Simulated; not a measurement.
# Tb4In2Se10, PBE: a self-consistent calculation at fixed positions

Program: an electronic-structure code (development build), plane waves with its own PAW datasets. The cell is a known structure type with other elements put in, then strained and with its atoms displaced. It was generated, and needn't be a real material.

## Input

Lengths are in Å, energies in eV and positions fractional. Keys for the starting density, mixing and convergence are left out.

```yaml
crystal:
  lattice:
    - [8.104962, 0.041415, 0.17729]
    - [0.060355, 10.904578, -0.399578]
    - [0.08743, -0.135215, 3.824819]
  atoms:
    - { symbol: Tb, position: [0.444866, 0.18962, 0.453329] }
    - { symbol: Tb, position: [0.546144, 0.835536, 0.489216] }
    - { symbol: Tb, position: [0.97854, 0.33024, 0.470996] }
    - { symbol: Tb, position: [0.032553, 0.657957, 0.546279] }
    - { symbol: In, position: [0.97016, 0.998696, 0.048966] }
    - { symbol: In, position: [0.48856, 0.486944, 0.979655] }
    - { symbol: Se, position: [0.812309, 0.111667, 0.569] }
    - { symbol: Se, position: [0.193445, 0.908361, 0.469992] }
    - { symbol: Se, position: [0.331808, 0.418522, 0.515157] }
    - { symbol: Se, position: [0.694035, 0.574616, 0.496319] }
    - { symbol: Se, position: [0.185561, 0.172875, 0.017522] }
    - { symbol: Se, position: [0.827209, 0.808694, 0.977924] }
    - { symbol: Se, position: [0.664918, 0.295133, 0.020068] }
    - { symbol: Se, position: [0.325072, 0.693186, 0.951832] }
    - { symbol: Se, position: [0.509446, 0.993167, 0.994347] }
    - { symbol: Se, position: [0.968594, 0.507295, 0.975959] }
kpoints:
  mp_grid: { grid: [3, 2, 5], shift: [0.5, 0.5, 0.5] }
magnetization:
  spin_polarized: false
scf:
  occupations: { method: fermi_dirac }
  lower_state_search: "off"
hamiltonian:
  pseudopotentials: { kind: paw }
  xc: pbe
basis:
  ecutwfc: 420
```

## Result

- Free energy: -105655.1314 eV per cell, -6603.4457 eV per atom (its zero depends on the PAW datasets)
- Energy extrapolated to zero smearing: -105653.6059 eV per cell
- Valence electrons: 262
- k-points at the start of the run: 15
- Spin: not polarised

Electrons near each atom are the smooth valence density's integral over a sphere (radii in Å: Tb 1.40, In 1.40, Se 1.40). The spheres may overlap, only waves up to 11 Å⁻¹ are summed, and the values aren't ionic charges.

| Atom | Electrons |
|---|---|
| Tb 1 | 17.04 |
| Tb 2 | 17.02 |
| Tb 3 | 16.96 |
| Tb 4 | 17.06 |
| In 5 | 11.70 |
| In 6 | 11.84 |
| Se 7 | 15.17 |
| Se 8 | 14.99 |
| Se 9 | 15.37 |
| Se 10 | 15.05 |
| Se 11 | 15.16 |
| Se 12 | 15.24 |
| Se 13 | 15.16 |
| Se 14 | 15.05 |
| Se 15 | 15.26 |
| Se 16 | 15.35 |

Long-wave Fourier components of the smooth valence density, as its integral over the cell times exp(-iG·r), in electrons:

| h k l | d, Å | Re | Im |
|---|---|---|---|
| 0 1 0 | 10.883 | -2.05 | -3.23 |
| 1 0 0 | 8.098 | -2.38 | 2.88 |
| 1 1 0 | 6.538 | -9.49 | 2.83 |
| 1 -1 0 | 6.457 | -7.93 | -4.57 |
| 0 2 0 | 5.441 | -1.86 | -0.37 |
| 1 2 0 | 4.544 | 2.51 | -7.90 |
| 1 -2 0 | 4.489 | 2.06 | 12.2 |
| 2 0 0 | 4.049 | 26.7 | 11.3 |
| 0 0 1 | 3.814 | -10.2 | 3.62 |
| 2 1 0 | 3.811 | -2.49 | -8.00 |
| 2 -1 0 | 3.779 | -9.42 | -5.54 |
| 0 1 -1 | 3.684 | 17.8 | 10.3 |
| 0 3 0 | 3.628 | -12.4 | 9.96 |
| 0 1 1 | 3.521 | -3.37 | -4.91 |

This state isn't known to be the ground state.
